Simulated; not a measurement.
# V2Se4O10, a composed functional: a self-consistent calculation at fixed positions

Program: an electronic-structure code (development build), plane waves with its own PAW datasets. The cell is a known structure type with other elements put in, at an estimated volume. It was generated, and needn't be a real material.

## Input

Lengths are in Å, energies in eV and positions fractional. Keys for the starting density, mixing and convergence are left out.

```yaml
crystal:
  lattice:
    - [3.91181911, 5.51818091, 0.0]
    - [3.91181911, -5.51818091, 0.0]
    - [2.87966266, 0.0, -5.1147519]
  atoms:
    - { symbol: V, position: [0.58867, 0.41133, 0.75] }
    - { symbol: V, position: [0.41133, 0.58867, 0.25] }
    - { symbol: Se, position: [0.28494, 0.00388, 0.38141] }
    - { symbol: Se, position: [0.99612, 0.71506, 0.11859] }
    - { symbol: Se, position: [0.71506, 0.99612, 0.61859] }
    - { symbol: Se, position: [0.00388, 0.28494, 0.88141] }
    - { symbol: O, position: [0.4752, 0.9204, 0.2771] }
    - { symbol: O, position: [0.0796, 0.5248, 0.2229] }
    - { symbol: O, position: [0.5248, 0.0796, 0.7229] }
    - { symbol: O, position: [0.9204, 0.4752, 0.7771] }
    - { symbol: O, position: [0.4043, 0.2749, 0.1825] }
    - { symbol: O, position: [0.7251, 0.5957, 0.3175] }
    - { symbol: O, position: [0.5957, 0.7251, 0.8175] }
    - { symbol: O, position: [0.2749, 0.4043, 0.6825] }
    - { symbol: O, position: [0.0865, 0.9135, 0.25] }
    - { symbol: O, position: [0.9135, 0.0865, 0.75] }
kpoints:
  mp_grid: { grid: [3, 3, 4], shift: [0.0, 0.0, 0.0] }
magnetization:
  spin_polarized: false
scf:
  occupations: { method: fermi_dirac }
  lower_state_search: "off"
hamiltonian:
  pseudopotentials: { kind: paw }
  xc:
    exchange: { pbe: { weight: 1.0, kappa: 0.537, mu: 0.2087 } }
    correlation: pbesol
basis:
  ecutwfc: 420
```

## Result

- Free energy: -33329.8655 eV per cell, -2083.1166 eV per atom (its zero depends on the PAW datasets)
- Energy extrapolated to zero smearing: -33329.5460 eV per cell
- Valence electrons: 150
- k-points at the start of the run: 14
- Spin: not polarised

Electrons near each atom are the smooth valence density's integral over a sphere (radii in Å: V 1.40, Se 1.40, O 0.95). The spheres may overlap, only waves up to 11 Å⁻¹ are summed, and the values aren't ionic charges.

| Atom | Electrons |
|---|---|
| V 1 | 11.86 |
| V 2 | 11.86 |
| Se 3 | 17.26 |
| Se 4 | 17.26 |
| Se 5 | 17.26 |
| Se 6 | 17.26 |
| O 7 | 5.84 |
| O 8 | 5.84 |
| O 9 | 5.84 |
| O 10 | 5.84 |
| O 11 | 5.84 |
| O 12 | 5.84 |
| O 13 | 5.84 |
| O 14 | 5.84 |
| O 15 | 5.86 |
| O 16 | 5.86 |

Long-wave Fourier components of the smooth valence density, as its integral over the cell times exp(-iG·r), in electrons:

| h k l | d, Å | Re | Im |
|---|---|---|---|
| 0 1 0 | 5.800 | 0.18 | 0.00 |
| 1 0 0 | 5.800 | 0.18 | 0.00 |
| 1 -1 0 | 5.518 | -1.44 | 0.00 |
| 0 1 1 | 5.012 | 12.3 | 0.00 |
| 1 0 1 | 5.012 | -12.3 | 0.00 |
| 1 -1 1 | 3.751 | -29.9 | 0.00 |
| 1 -1 -1 | 3.751 | 29.9 | 0.00 |
| 1 1 0 | 3.409 | -6.74 | 0.00 |
| 1 -2 0 | 3.237 | -23.4 | 0.00 |
| 2 -1 0 | 3.237 | -23.4 | 0.00 |
| 0 1 -1 | 3.226 | -50.5 | 0.00 |
| 1 0 -1 | 3.226 | 50.5 | 0.00 |
| 0 2 1 | 3.149 | -49.7 | 0.00 |
| 2 0 1 | 3.149 | 49.7 | 0.00 |

This state isn't known to be the ground state.
